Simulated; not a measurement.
# Ge2Au2Y2, PBE: a self-consistent calculation at fixed positions

Program: an electronic-structure code (development build), plane waves with its own PAW datasets. The cell matches entry 1510171 of the Crystallography Open Database, at 1.040 times its volume per atom.

## Input

Lengths are in Å, energies in eV and positions fractional. Keys for the starting density, mixing and convergence are left out.

```yaml
crystal:
  lattice:
    - [2.233916, 3.869255, 0.0]
    - [-2.233916, 3.869255, 0.0]
    - [0.0, 0.0, 7.404445]
  atoms:
    - { symbol: Ge, position: [0.3333, 0.3334, 0.825] }
    - { symbol: Ge, position: [0.6666, 0.6667, 0.325] }
    - { symbol: Au, position: [0.3333, 0.3334, 0.25] }
    - { symbol: Au, position: [0.6666, 0.6667, 0.75] }
    - { symbol: "Y", position: [0.0, 0.0, 0.0341] }
    - { symbol: "Y", position: [0.0, 0.0, 0.5341] }
kpoints:
  mp_grid: { grid: [5, 5, 3], shift: [0.0, 0.0, 0.5] }
magnetization:
  spin_polarized: false
scf:
  occupations: { method: fermi_dirac }
  lower_state_search: "off"
hamiltonian:
  pseudopotentials: { kind: paw }
  xc: pbe
basis:
  ecutwfc: 420
```

## Result

- Free energy: -42591.1082 eV per cell, -7098.5180 eV per atom (its zero depends on the PAW datasets)
- Energy extrapolated to zero smearing: -42591.0893 eV per cell
- Valence electrons: 88
- k-points at the start of the run: 24
- Spin: not polarised

Electrons near each atom are the smooth valence density's integral over a sphere (radii in Å: Ge 1.40, Au 1.40, Y 1.40). The spheres may overlap, only waves up to 11 Å⁻¹ are summed, and the values aren't ionic charges.

| Atom | Electrons |
|---|---|
| Ge 1 | 13.03 |
| Ge 2 | 13.03 |
| Au 3 | 17.99 |
| Au 4 | 17.99 |
| Y 5 | 8.84 |
| Y 6 | 8.84 |

Long-wave Fourier components of the smooth valence density, as its integral over the cell times exp(-iG·r), in electrons:

| h k l | d, Å | Re | Im |
|---|---|---|---|
| 0 1 0 | 3.869 | -11.7 | 0.01 |
| 1 0 0 | 3.869 | -11.7 | -0.01 |
| 1 1 0 | 3.869 | -11.7 | 0.00 |
| 0 0 2 | 3.702 | -28.3 | 12.1 |
| 0 1 1 | 3.429 | -6.52 | -8.23 |
| 0 1 -1 | 3.429 | 6.52 | -8.23 |
| 1 0 1 | 3.429 | -6.52 | -8.23 |
| 1 0 -1 | 3.429 | 6.52 | -8.23 |
| 1 1 1 | 3.429 | 6.52 | 8.23 |
| 1 1 -1 | 3.429 | -6.52 | 8.23 |
| 0 1 2 | 2.675 | 23.9 | -11.1 |
| 0 1 -2 | 2.675 | 23.9 | 11.1 |
| 1 0 2 | 2.675 | 23.9 | -11.1 |
| 1 0 -2 | 2.675 | 23.9 | 11.1 |

This state isn't known to be the ground state.
